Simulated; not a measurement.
# Cl6Ir2, r2SCAN: a self-consistent calculation at fixed positions

Program: an electronic-structure code (development build), plane waves with its own PAW datasets. The cell is a known structure type with other elements put in, at an estimated volume. It was generated, and needn't be a real material.

## Input

Lengths are in Å, energies in eV and positions fractional. Keys for the starting density, mixing and convergence are left out.

```yaml
crystal:
  lattice:
    - [5.988369, 0.0, 0.0]
    - [2.994185, -5.218436, 0.0]
    - [1.932143, 0.0, -5.708256]
  atoms:
    - { symbol: Cl, position: [0.419, 0.656, 0.228] }
    - { symbol: Cl, position: [0.925, 0.656, 0.772] }
    - { symbol: Cl, position: [0.581, 0.344, 0.772] }
    - { symbol: Cl, position: [0.075, 0.344, 0.228] }
    - { symbol: Ir, position: [0.167, 0.666, 0.0] }
    - { symbol: Ir, position: [0.833, 0.334, 0.0] }
    - { symbol: Cl, position: [0.233, 0.0, 0.774] }
    - { symbol: Cl, position: [0.767, 0.0, 0.226] }
kpoints:
  mp_grid: { grid: [4, 4, 3], shift: [0.0, 0.5, 0.0] }
magnetization:
  spin_polarized: false
scf:
  occupations: { method: fermi_dirac, width: 0.0301 }
  lower_state_search: "off"
hamiltonian:
  pseudopotentials: { kind: paw }
  xc: r2scan
basis:
  ecutwfc: 500
```

## Result

- Free energy: -30404.2480 eV per cell, -3800.5310 eV per atom (its zero depends on the PAW datasets)
- Energy extrapolated to zero smearing: -30404.2480 eV per cell
- Valence electrons: 76
- k-points at the start of the run: 16
- Spin: not polarised

Electrons near each atom are the smooth valence density's integral over a sphere (radii in Å: Cl 1.28, Ir 1.40). The spheres may overlap, only waves up to 11 Å⁻¹ are summed, and the values aren't ionic charges.

| Atom | Electrons |
|---|---|
| Cl 1 | 6.31 |
| Cl 2 | 6.31 |
| Cl 3 | 6.31 |
| Cl 4 | 6.31 |
| Ir 5 | 16.10 |
| Ir 6 | 16.10 |
| Cl 7 | 6.29 |
| Cl 8 | 6.29 |

Long-wave Fourier components of the smooth valence density, as its integral over the cell times exp(-iG·r), in electrons:

| h k l | d, Å | Re | Im |
|---|---|---|---|
| 0 0 1 | 5.708 | 33.6 | 0.00 |
| 0 1 0 | 5.218 | -15.2 | 0.00 |
| 1 0 0 | 4.984 | 14.9 | 0.00 |
| 1 1 0 | 4.984 | 14.9 | 0.00 |
| 1 0 1 | 4.422 | 13.5 | 0.00 |
| 1 1 1 | 4.422 | 13.5 | 0.00 |
| 0 1 1 | 3.852 | -12.0 | 0.00 |
| 0 1 -1 | 3.852 | -12.0 | 0.00 |
| 1 0 -1 | 3.319 | 10.4 | 0.00 |
| 1 1 -1 | 3.319 | 10.4 | 0.00 |
| 1 2 0 | 2.966 | -19.2 | 0.00 |
| 1 -1 0 | 2.966 | -19.2 | 0.00 |
| 2 1 1 | 2.944 | 17.5 | 0.00 |
| 0 0 2 | 2.854 | 0.53 | 0.00 |

This state isn't known to be the ground state.
